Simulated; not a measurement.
# CdSnNa2S4Ge, PBE +U: a self-consistent calculation at fixed positions

Program: an electronic-structure code (development build), plane waves with its own PAW datasets. The cell is a crystal's, with a point defect. It was generated, and needn't be a real material.

## Input

Lengths are in Å, energies in eV and positions fractional. Keys for the starting density, mixing and convergence are left out.

```yaml
crystal:
  lattice:
    - [4.982879, 5.073141, 0.102234]
    - [4.796799, -4.889807, 0.010761]
    - [4.840399, 0.046408, -4.962417]
  atoms:
    - { symbol: Cd, position: [0.001719, 0.001192, 0.51367] }
    - { symbol: Sn, position: [0.246161, 0.686744, 0.049623] }
    - { symbol: Na, position: [0.773476, 0.179872, 0.009234] }
    - { symbol: Na, position: [0.571438, 0.458195, 0.495438] }
    - { symbol: S, position: [0.614619, 0.880248, 0.946992] }
    - { symbol: S, position: [0.132486, 0.348891, 0.062321] }
    - { symbol: S, position: [0.350336, 0.121671, 0.562599] }
    - { symbol: S, position: [0.869406, 0.659856, 0.432973] }
    - { symbol: Ge, position: [0.595707, 0.543678, 0.950345] }
kpoints:
  mp_grid: { grid: [3, 3, 4], shift: [0.0, 0.0, 0.5] }
magnetization:
  spin_polarized: false
scf:
  occupations: { method: fermi_dirac }
  lower_state_search: "off"
hamiltonian:
  pseudopotentials: { kind: paw }
  xc: pbe
  hubbard:
    projectors: all-electron-ortho-atomic
    sites: [{ species: Cd, l: d, u_eff: 9.14 }]
total_charge: 1
basis:
  ecutwfc: 420
```

## Result

- Free energy: -25161.3766 eV per cell, -2795.7085 eV per atom (its zero depends on the PAW datasets)
- Energy extrapolated to zero smearing: -25161.3103 eV per cell
- Valence electrons: 89
- k-points at the start of the run: 18
- Spin: not polarised

Electrons near each atom are the smooth valence density's integral over a sphere (radii in Å: Cd 1.40, Sn 1.40, Na 1.40, S 1.32, Ge 1.40). The spheres may overlap, only waves up to 11 Å⁻¹ are summed, and the values aren't ionic charges.

| Atom | Electrons |
|---|---|
| Cd 1 | 18.58 |
| Sn 2 | 12.21 |
| Na 3 | 8.21 |
| Na 4 | 8.50 |
| S 5 | 5.34 |
| S 6 | 5.26 |
| S 7 | 5.07 |
| S 8 | 5.20 |
| Ge 9 | 12.73 |

Eigenvalues of the Hubbard occupation matrices (for one spin):

- Cd 1 4d: 1.00 1.00 1.00 1.00 1.00

Long-wave Fourier components of the smooth valence density, as its integral over the cell times exp(-iG·r), in electrons:

| h k l | d, Å | Re | Im |
|---|---|---|---|
| 1 0 0 | 5.878 | 1.79 | 5.67 |
| 1 0 1 | 5.726 | -23.7 | -6.19 |
| 0 1 0 | 5.663 | -1.40 | 4.52 |
| 0 1 1 | 5.650 | -19.8 | 11.0 |
| 0 0 1 | 5.017 | 4.83 | 0.67 |
| 1 -1 0 | 4.978 | 19.6 | -0.70 |
| 1 1 1 | 4.886 | 4.29 | -0.60 |
| 1 -1 -1 | 3.565 | -27.8 | 14.4 |
| 2 0 1 | 3.554 | -27.0 | -8.67 |
| 1 1 0 | 3.538 | 30.1 | -4.29 |
| 1 -1 1 | 3.503 | -23.0 | 27.1 |
| 1 1 2 | 3.465 | 36.8 | -7.01 |
| 0 2 1 | 3.424 | -22.6 | -1.22 |
| 1 0 -1 | 3.059 | -11.2 | 5.20 |

This state isn't known to be the ground state.
